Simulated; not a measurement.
# Zn8W4, PBE: a self-consistent calculation at fixed positions

Program: an electronic-structure code (development build), plane waves with its own PAW datasets. The cell is a known structure type with other elements put in, then strained and with its atoms displaced. It was generated, and needn't be a real material.

## Input

Lengths are in Å, energies in eV and positions fractional. Keys for the starting density, mixing and convergence are left out.

```yaml
crystal:
  lattice:
    - [2.529775, 4.388787, 0.01414]
    - [-2.439688, 4.336775, -0.021237]
    - [0.057354, -0.006643, 8.318971]
  atoms:
    - { symbol: Zn, position: [0.970605, 0.969963, 0.019784] }
    - { symbol: Zn, position: [0.958039, 0.044835, 0.504989] }
    - { symbol: Zn, position: [0.836131, 0.776275, 0.263503] }
    - { symbol: Zn, position: [0.174531, 0.640543, 0.72814] }
    - { symbol: Zn, position: [0.386794, 0.809285, 0.255954] }
    - { symbol: Zn, position: [0.119744, 0.204734, 0.758975] }
    - { symbol: Zn, position: [0.810383, 0.322192, 0.244205] }
    - { symbol: Zn, position: [0.657364, 0.160084, 0.749619] }
    - { symbol: W, position: [0.324928, 0.380791, 0.068483] }
    - { symbol: W, position: [0.636368, 0.675021, 0.55518] }
    - { symbol: W, position: [0.338079, 0.315503, 0.423368] }
    - { symbol: W, position: [0.725982, 0.653954, 0.958183] }
kpoints:
  mp_grid: { grid: [4, 4, 2], shift: [0.5, 0.5, 0.0] }
magnetization:
  spin_polarized: false
scf:
  occupations: { method: fermi_dirac }
  lower_state_search: "off"
hamiltonian:
  pseudopotentials: { kind: paw }
  xc: pbe
basis:
  ecutwfc: 420
```

## Result

- Free energy: -68087.5107 eV per cell, -5673.9592 eV per atom (its zero depends on the PAW datasets)
- Energy extrapolated to zero smearing: -68087.4456 eV per cell
- Valence electrons: 152
- k-points at the start of the run: 16
- Spin: not polarised

Electrons near each atom are the smooth valence density's integral over a sphere (radii in Å: Zn 1.40, W 1.40). The spheres may overlap, only waves up to 11 Å⁻¹ are summed, and the values aren't ionic charges.

| Atom | Electrons |
|---|---|
| Zn 1 | 11.72 |
| Zn 2 | 11.64 |
| Zn 3 | 11.91 |
| Zn 4 | 11.61 |
| Zn 5 | 11.81 |
| Zn 6 | 11.59 |
| Zn 7 | 11.81 |
| Zn 8 | 11.62 |
| W 9 | 12.25 |
| W 10 | 12.13 |
| W 11 | 12.15 |
| W 12 | 12.23 |

Long-wave Fourier components of the smooth valence density, as its integral over the cell times exp(-iG·r), in electrons:

| h k l | d, Å | Re | Im |
|---|---|---|---|
| 0 0 1 | 8.318 | -1.39 | -4.71 |
| 1 1 0 | 4.362 | 5.48 | 4.24 |
| 1 0 0 | 4.356 | 8.97 | 8.38 |
| 0 1 0 | 4.279 | 0.32 | 0.17 |
| 0 0 2 | 4.159 | -10.8 | -3.70 |
| 1 0 1 | 3.877 | 10.8 | 7.23 |
| 1 1 -1 | 3.866 | 4.79 | 3.99 |
| 1 1 1 | 3.860 | -8.11 | 5.64 |
| 1 0 -1 | 3.841 | -1.16 | -3.92 |
| 0 1 -1 | 3.825 | -11.9 | 1.06 |
| 0 1 1 | 3.785 | 5.18 | 4.69 |
| 1 0 2 | 3.026 | -0.01 | 1.91 |
| 1 1 -2 | 3.013 | -0.97 | 10.4 |
| 1 1 2 | 3.007 | 2.16 | -5.54 |

This state isn't known to be the ground state.
